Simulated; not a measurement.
# Ba4Zn2P4, ωPBEh: a self-consistent calculation at fixed positions

Program: an electronic-structure code (development build), plane waves with its own PAW datasets. The cell is strained, with displaced atoms. It was generated, and needn't be a real material.

## Input

Lengths are in Å, energies in eV and positions fractional. Keys for the starting density, mixing and convergence are left out.

```yaml
crystal:
  lattice:
    - [0.020813, 0.036607, 6.448951]
    - [6.849702, 0.024894, 0.022023]
    - [3.438594, 6.622353, -3.175888]
  atoms:
    - { symbol: Ba, position: [0.37312, 0.807142, 0.749311] }
    - { symbol: Ba, position: [0.654757, 0.144402, 0.292543] }
    - { symbol: Ba, position: [0.173935, 0.550949, 0.280073] }
    - { symbol: Ba, position: [0.848459, 0.39383, 0.732199] }
    - { symbol: Zn, position: [0.253029, 0.013773, 0.973227] }
    - { symbol: Zn, position: [0.742091, 0.007636, 0.003376] }
    - { symbol: P, position: [0.111542, 0.083636, 0.233755] }
    - { symbol: P, position: [0.883313, 0.91798, 0.781716] }
    - { symbol: P, position: [0.416979, 0.296787, 0.79132] }
    - { symbol: P, position: [0.624544, 0.670044, 0.21937] }
kpoints:
  mp_grid: { grid: [2, 2, 2], shift: [0, 0, 0] }
magnetization:
  spin_polarized: false
scf:
  occupations: { method: gaussian, width: 0.0152 }
hamiltonian:
  pseudopotentials: { kind: paw }
  xc: wpbeh
basis:
  ecutwfc: 420
```

## Result

The hybrid ran on the mesh above. Its free energy and density were then corrected to a 3×3×3 mesh, by adding the change that a PBE run showed between the two meshes.

- Free energy: -33474.8649 eV per cell, -3347.4865 eV per atom (its zero depends on the PAW datasets)
- Valence electrons: 84
- k-points at the start of the run: 8
- Spin: not polarised

Electrons near each atom are the smooth valence density's integral over a sphere (radii in Å: Ba 1.40, Zn 1.40, P 1.39). The spheres may overlap, only waves up to 11 Å⁻¹ are summed, and the values aren't ionic charges.

| Atom | Electrons |
|---|---|
| Ba 1 | 7.36 |
| Ba 2 | 7.36 |
| Ba 3 | 7.34 |
| Ba 4 | 7.40 |
| Zn 5 | 11.28 |
| Zn 6 | 11.41 |
| P 7 | 4.37 |
| P 8 | 4.47 |
| P 9 | 4.57 |
| P 10 | 4.42 |

Long-wave Fourier components of the smooth valence density, as its integral over the cell times exp(-iG·r), in electrons:

| h k l | d, Å | Re | Im |
|---|---|---|---|
| 0 0 1 | 6.628 | 20.7 | 1.77 |
| 0 1 1 | 6.103 | 20.4 | 1.68 |
| 0 1 0 | 6.067 | 20.0 | -2.96 |
| 1 0 0 | 5.825 | -2.57 | 1.22 |
| 1 0 -1 | 5.773 | -1.55 | 0.39 |
| 1 1 0 | 4.710 | 3.29 | 0.28 |
| 1 -1 -1 | 4.680 | -2.56 | 1.09 |
| 1 1 1 | 3.864 | 8.45 | 0.62 |
| 1 -1 0 | 3.829 | -7.57 | 3.30 |
| 1 -1 -2 | 3.817 | 3.93 | -0.80 |
| 1 1 -1 | 3.816 | -11.0 | -2.52 |
| 0 1 2 | 3.725 | 21.3 | 3.10 |
| 0 1 -1 | 3.701 | 20.3 | -1.81 |
| 1 0 1 | 3.664 | -0.39 | -0.94 |

This state isn't known to be the ground state.
